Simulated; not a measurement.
# ScV2O8K3, r2SCAN: a self-consistent calculation at fixed positions

Program: an electronic-structure code (development build), plane waves with its own PAW datasets. The cell matches entry 4331324 of the Crystallography Open Database, at 1.035 times its volume per atom.

## Input

Lengths are in Å, energies in eV and positions fractional. Keys for the starting density, mixing and convergence are left out.

```yaml
crystal:
  lattice:
    - [5.83017, 0.0, 0.0]
    - [-2.915085, 5.049078, 0.0]
    - [0.0, 0.0, 7.56067]
  atoms:
    - { symbol: Sc, position: [0.0, 0.0, 0.5] }
    - { symbol: V, position: [0.6667, 0.3333, 0.74601] }
    - { symbol: V, position: [0.3333, 0.6667, 0.25399] }
    - { symbol: O, position: [0.6667, 0.3333, 0.965] }
    - { symbol: O, position: [0.3333, 0.6667, 0.035] }
    - { symbol: O, position: [0.3402, 0.17011, 0.6665] }
    - { symbol: O, position: [0.82989, 0.17009, 0.6665] }
    - { symbol: O, position: [0.82991, 0.6598, 0.6665] }
    - { symbol: O, position: [0.17011, 0.3402, 0.3335] }
    - { symbol: O, position: [0.17009, 0.82989, 0.3335] }
    - { symbol: O, position: [0.6598, 0.82991, 0.3335] }
    - { symbol: K, position: [0.6667, 0.3333, 0.31028] }
    - { symbol: K, position: [0.3333, 0.6667, 0.68972] }
    - { symbol: K, position: [0.0, 0.0, 0.0] }
kpoints:
  mp_grid: { grid: [4, 4, 3], shift: [0.0, 0.0, 0.5] }
magnetization:
  spin_polarized: false
scf:
  occupations: { method: cold, width: 0.0327 }
  lower_state_search: "off"
hamiltonian:
  pseudopotentials: { kind: paw }
  xc: r2scan
basis:
  ecutwfc: 500
```

## Result

- Free energy: -17168.9325 eV per cell, -1226.3523 eV per atom (its zero depends on the PAW datasets)
- Energy extrapolated to zero smearing: -17168.9325 eV per cell
- Valence electrons: 112
- k-points at the start of the run: 17
- Spin: not polarised

Electrons near each atom are the smooth valence density's integral over a sphere (radii in Å: Sc 1.40, V 1.40, O 0.95, K 1.40). The spheres may overlap, only waves up to 11 Å⁻¹ are summed, and the values aren't ionic charges.

| Atom | Electrons |
|---|---|
| Sc 1 | 9.78 |
| V 2 | 14.60 |
| V 3 | 14.60 |
| O 4 | 5.71 |
| O 5 | 5.71 |
| O 6 | 5.74 |
| O 7 | 5.74 |
| O 8 | 5.74 |
| O 9 | 5.74 |
| O 10 | 5.74 |
| O 11 | 5.74 |
| K 12 | 7.86 |
| K 13 | 7.86 |
| K 14 | 7.79 |

Long-wave Fourier components of the smooth valence density, as its integral over the cell times exp(-iG·r), in electrons:

| h k l | d, Å | Re | Im |
|---|---|---|---|
| 0 0 1 | 7.561 | -14.4 | 0.00 |
| 0 1 0 | 5.049 | -2.91 | 0.00 |
| 1 0 0 | 5.049 | -2.91 | 0.00 |
| 1 -1 0 | 5.049 | -2.93 | 0.00 |
| 0 1 1 | 4.199 | 10.9 | 0.00 |
| 0 1 -1 | 4.199 | -23.2 | 0.00 |
| 1 0 1 | 4.199 | -23.2 | 0.00 |
| 1 0 -1 | 4.199 | 10.9 | 0.00 |
| 1 -1 1 | 4.199 | 10.9 | 0.00 |
| 1 -1 -1 | 4.199 | -23.2 | 0.00 |
| 0 0 2 | 3.780 | -20.1 | 0.00 |
| 0 1 2 | 3.026 | 18.6 | 0.00 |
| 0 1 -2 | 3.026 | 15.5 | 0.00 |
| 1 0 2 | 3.026 | 15.5 | 0.00 |

This state isn't known to be the ground state.
